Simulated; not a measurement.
# FeO3Ba, r2SCAN +U: a self-consistent calculation at fixed positions

Program: an electronic-structure code (development build), plane waves with its own PAW datasets. The cell is strained, with displaced atoms. It was generated, and needn't be a real material.

## Input

Lengths are in Å, energies in eV and positions fractional. Keys for the starting density, mixing and convergence are left out.

```yaml
crystal:
  lattice:
    - [4.017171, 0.096411, -0.03006]
    - [0.096411, 4.115317, 0.118603]
    - [-0.03006, 0.118603, 3.971544]
  atoms:
    - { symbol: Fe, position: [0.496114, 0.506071, 0.496503] }
    - { symbol: O, position: [0.486502, 0.491636, 0.998137] }
    - { symbol: O, position: [0.013025, 0.490509, 0.493034] }
    - { symbol: O, position: [0.508474, 0.000462, 0.495956] }
    - { symbol: Ba, position: [0.990092, 0.020488, 0.002205] }
kpoints:
  mp_grid: { grid: [5, 5, 5], shift: [0.5, 0.5, 0.5] }
magnetization:
  spin_polarized: true
scf:
  occupations: { method: fermi_dirac, width: 0.0491 }
hamiltonian:
  pseudopotentials: { kind: paw }
  xc: r2scan
  hubbard:
    projectors: all-electron-ortho-atomic
    sites: [{ species: Fe, l: d, u: 3.7, j: 0.63 }]
basis:
  ecutwfc: 500
```

## Result

- Free energy: -12157.3940 eV per cell, -2431.4788 eV per atom (its zero depends on the PAW datasets)
- Energy extrapolated to zero smearing: -12157.3892 eV per cell
- Valence electrons: 44
- k-points at the start of the run: 63
- Spin: collinear
- Total spin moment of the cell: about 4.2 μB

Electrons near each atom are the smooth valence density's integral over a sphere (radii in Å: Fe 1.40, O 0.95, Ba 1.40). The spheres may overlap, only waves up to 11 Å⁻¹ are summed, and the values aren't ionic charges. The spin moments are the program's own, from other spheres that don't overlap.

| Atom | Electrons | Spin moment, μB |
|---|---|---|
| Fe 1 | 15.73 | 3.68 |
| O 2 | 5.66 | 0.06 |
| O 3 | 5.66 | 0.06 |
| O 4 | 5.64 | 0.02 |
| Ba 5 | 7.42 | 0.00 |

Eigenvalues of the Hubbard occupation matrices (spin up; spin down):

- Fe 1 3d: 0.91 0.93 1.00 1.00 1.00; 0.14 0.14 0.15 0.25 0.27

Long-wave Fourier components of the smooth valence density, as the integral over the cell of the density times exp(-iG·r), in electrons:

| h k l | d, Å | Re | Im |
|---|---|---|---|
| 0 1 0 | 4.106 | -12.6 | -0.81 |
| 1 0 0 | 4.013 | -12.5 | -0.58 |
| 0 0 1 | 3.966 | -12.5 | -0.65 |
| 1 1 0 | 2.942 | 9.73 | 0.59 |
| 0 1 1 | 2.941 | 9.73 | -0.58 |
| 1 0 -1 | 2.845 | 9.49 | 0.16 |
| 1 -1 0 | 2.804 | 9.30 | 2.21 |
| 1 0 1 | 2.797 | 9.31 | 0.27 |
| 0 1 -1 | 2.772 | 9.18 | -0.96 |
| 1 1 1 | 2.397 | 3.61 | 0.28 |
| 1 -1 -1 | 2.348 | 3.32 | -0.90 |
| 1 1 -1 | 2.330 | 3.30 | 0.16 |
| 1 -1 1 | 2.235 | 2.86 | -0.79 |
| 0 2 0 | 2.053 | 18.9 | -0.24 |

This state isn't known to be the ground state.
